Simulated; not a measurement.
# Cs2Cl6Co2, r2SCAN +U: a self-consistent calculation at fixed positions

Program: an electronic-structure code (development build), plane waves with its own PAW datasets. The cell is a known structure type with other elements put in, at an estimated volume. It was generated, and needn't be a real material.

## Input

Lengths are in Å, energies in eV and positions fractional. Keys for the starting density, mixing and convergence are left out.

```yaml
crystal:
  lattice:
    - [3.584512, 6.208556, 0.0]
    - [-3.584512, 6.208556, 0.0]
    - [0.0, 0.0, 5.975835]
  atoms:
    - { symbol: Cs, position: [0.3333, 0.3334, 0.75] }
    - { symbol: Cs, position: [0.6666, 0.6667, 0.25] }
    - { symbol: Cl, position: [0.15754, 0.15754, 0.25] }
    - { symbol: Cl, position: [0.84246, 0.31508, 0.75] }
    - { symbol: Cl, position: [0.68492, 0.15754, 0.25] }
    - { symbol: Cl, position: [0.84246, 0.84246, 0.75] }
    - { symbol: Cl, position: [0.15754, 0.68492, 0.25] }
    - { symbol: Cl, position: [0.31508, 0.84246, 0.75] }
    - { symbol: Co, position: [0.0, 0.0, 0.0], spin: 3.0 }
    - { symbol: Co, position: [0.0, 0.0, 0.5], spin: -3.0 }
kpoints:
  mp_grid: { grid: [3, 3, 3], shift: [0.0, 0.0, 0.5] }
magnetization:
  spin_polarized: true
scf:
  occupations: { method: cold, width: 0.0769 }
hamiltonian:
  pseudopotentials: { kind: paw }
  xc: r2scan
  hubbard:
    projectors: all-electron-ortho-atomic
    sites: [{ species: Co, l: d, u_eff: 5.81 }]
    double_counting: amf
basis:
  ecutwfc: 500
```

## Result

- Free energy: -28159.5004 eV per cell, -2815.9500 eV per atom (its zero depends on the PAW datasets)
- Energy extrapolated to zero smearing: -28159.5004 eV per cell
- Valence electrons: 94
- k-points at the start of the run: 14 (the crystal's symmetry wasn't imposed)
- Spin: collinear
- Total spin moment of the cell: about 0.0 μB

Electrons near each atom are the smooth valence density's integral over a sphere (radii in Å: Cs 1.40, Cl 1.28, Co 1.39). The spheres may overlap, only waves up to 11 Å⁻¹ are summed, and the values aren't ionic charges. The spin moments are the program's own, from other spheres that don't overlap.

| Atom | Electrons | Spin moment, μB |
|---|---|---|
| Cs 1 | 6.70 | 0.00 |
| Cs 2 | 6.70 | 0.00 |
| Cl 3 | 6.29 | 0.00 |
| Cl 4 | 6.29 | 0.01 |
| Cl 5 | 6.29 | -0.01 |
| Cl 6 | 6.29 | 0.00 |
| Cl 7 | 6.29 | 0.01 |
| Cl 8 | 6.29 | -0.01 |
| Co 9 | 16.05 | 0.88 |
| Co 10 | 16.05 | -0.88 |

Long-wave Fourier components of the smooth valence density, as its integral over the cell times exp(-iG·r), in electrons:

| h k l | d, Å | Re | Im |
|---|---|---|---|
| 0 1 0 | 6.209 | 32.6 | 0.00 |
| 1 0 0 | 6.209 | 32.7 | 0.00 |
| 1 1 0 | 6.209 | 32.6 | 0.00 |
| 0 1 1 | 4.306 | 1.08 | 0.00 |
| 0 1 -1 | 4.306 | -1.08 | 0.00 |
| 1 0 1 | 4.306 | 1.09 | 0.00 |
| 1 0 -1 | 4.306 | -1.10 | 0.00 |
| 1 1 1 | 4.306 | -1.12 | 0.00 |
| 1 1 -1 | 4.306 | 1.14 | 0.00 |
| 1 -1 0 | 3.584 | 26.2 | 0.01 |
| 1 2 0 | 3.584 | 26.2 | 0.00 |
| 2 1 0 | 3.584 | 26.2 | 0.00 |
| 0 2 0 | 3.104 | 11.0 | 0.00 |
| 2 0 0 | 3.104 | 11.0 | 0.00 |

This state isn't known to be the ground state.
